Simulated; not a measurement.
# Y2Rh6B2, PBE: a self-consistent calculation at fixed positions

Program: an electronic-structure code (development build), plane waves with its own PAW datasets. The cell is strained, with displaced atoms. It was generated, and needn't be a real material.

## Input

Lengths are in Å, energies in eV and positions fractional. Keys for the starting density, mixing and convergence are left out.

```yaml
crystal:
  lattice:
    - [4.241556, 0.123315, -4.254595]
    - [0.072398, 4.164025, -0.050917]
    - [4.126387, 0.021481, 4.139426]
  atoms:
    - { symbol: "Y", position: [0.000593, 0.996405, 0.014651] }
    - { symbol: "Y", position: [0.49146, 0.976718, 0.501536] }
    - { symbol: Rh, position: [0.260028, 0.527293, 0.723056] }
    - { symbol: Rh, position: [0.727378, 0.50545, 0.276163] }
    - { symbol: Rh, position: [0.992738, 0.006753, 0.485999] }
    - { symbol: Rh, position: [0.494873, 0.957617, 0.023058] }
    - { symbol: Rh, position: [0.285509, 0.593369, 0.243333] }
    - { symbol: Rh, position: [0.706262, 0.515226, 0.726493] }
    - { symbol: B, position: [0.007902, 0.539883, 0.467119] }
    - { symbol: B, position: [0.518938, 0.498348, 0.984828] }
kpoints:
  mp_grid: { grid: [3, 4, 3], shift: [0.5, 0.5, 0.0] }
magnetization:
  spin_polarized: false
scf:
  occupations: { method: fermi_dirac }
  lower_state_search: "off"
hamiltonian:
  pseudopotentials: { kind: paw }
  xc: pbe
basis:
  ecutwfc: 420
```

## Result

- Free energy: -46431.3184 eV per cell, -4643.1318 eV per atom (its zero depends on the PAW datasets)
- Energy extrapolated to zero smearing: -46431.2014 eV per cell
- Valence electrons: 130
- k-points at the start of the run: 18
- Spin: not polarised

Electrons near each atom are the smooth valence density's integral over a sphere (radii in Å: Y 1.40, Rh 1.40, B 1.15). The spheres may overlap, only waves up to 11 Å⁻¹ are summed, and the values aren't ionic charges.

| Atom | Electrons |
|---|---|
| Y 1 | 8.95 |
| Y 2 | 9.30 |
| Rh 3 | 16.46 |
| Rh 4 | 16.64 |
| Rh 5 | 16.54 |
| Rh 6 | 16.69 |
| Rh 7 | 16.76 |
| Rh 8 | 16.61 |
| B 9 | 3.37 |
| B 10 | 3.71 |

Long-wave Fourier components of the smooth valence density, as its integral over the cell times exp(-iG·r), in electrons:

| h k l | d, Å | Re | Im |
|---|---|---|---|
| 1 0 0 | 6.004 | -10.5 | -0.45 |
| 0 0 1 | 5.845 | -6.70 | -4.62 |
| 1 0 -1 | 4.195 | -15.4 | -2.45 |
| 1 0 1 | 4.181 | -14.6 | -2.87 |
| 0 1 0 | 4.161 | -14.1 | 16.0 |
| 1 1 0 | 3.489 | 15.6 | -8.10 |
| 0 1 1 | 3.402 | 8.92 | -2.57 |
| 0 1 -1 | 3.378 | 0.24 | 6.76 |
| 1 -1 0 | 3.356 | 1.12 | 3.75 |
| 2 0 0 | 3.002 | -5.23 | -0.96 |
| 1 1 1 | 3.001 | -11.7 | -4.89 |
| 1 1 -1 | 2.990 | -5.08 | 3.38 |
| 0 0 2 | 2.922 | -7.43 | -5.42 |
| 1 -1 -1 | 2.920 | -8.05 | -2.26 |

This state isn't known to be the ground state.
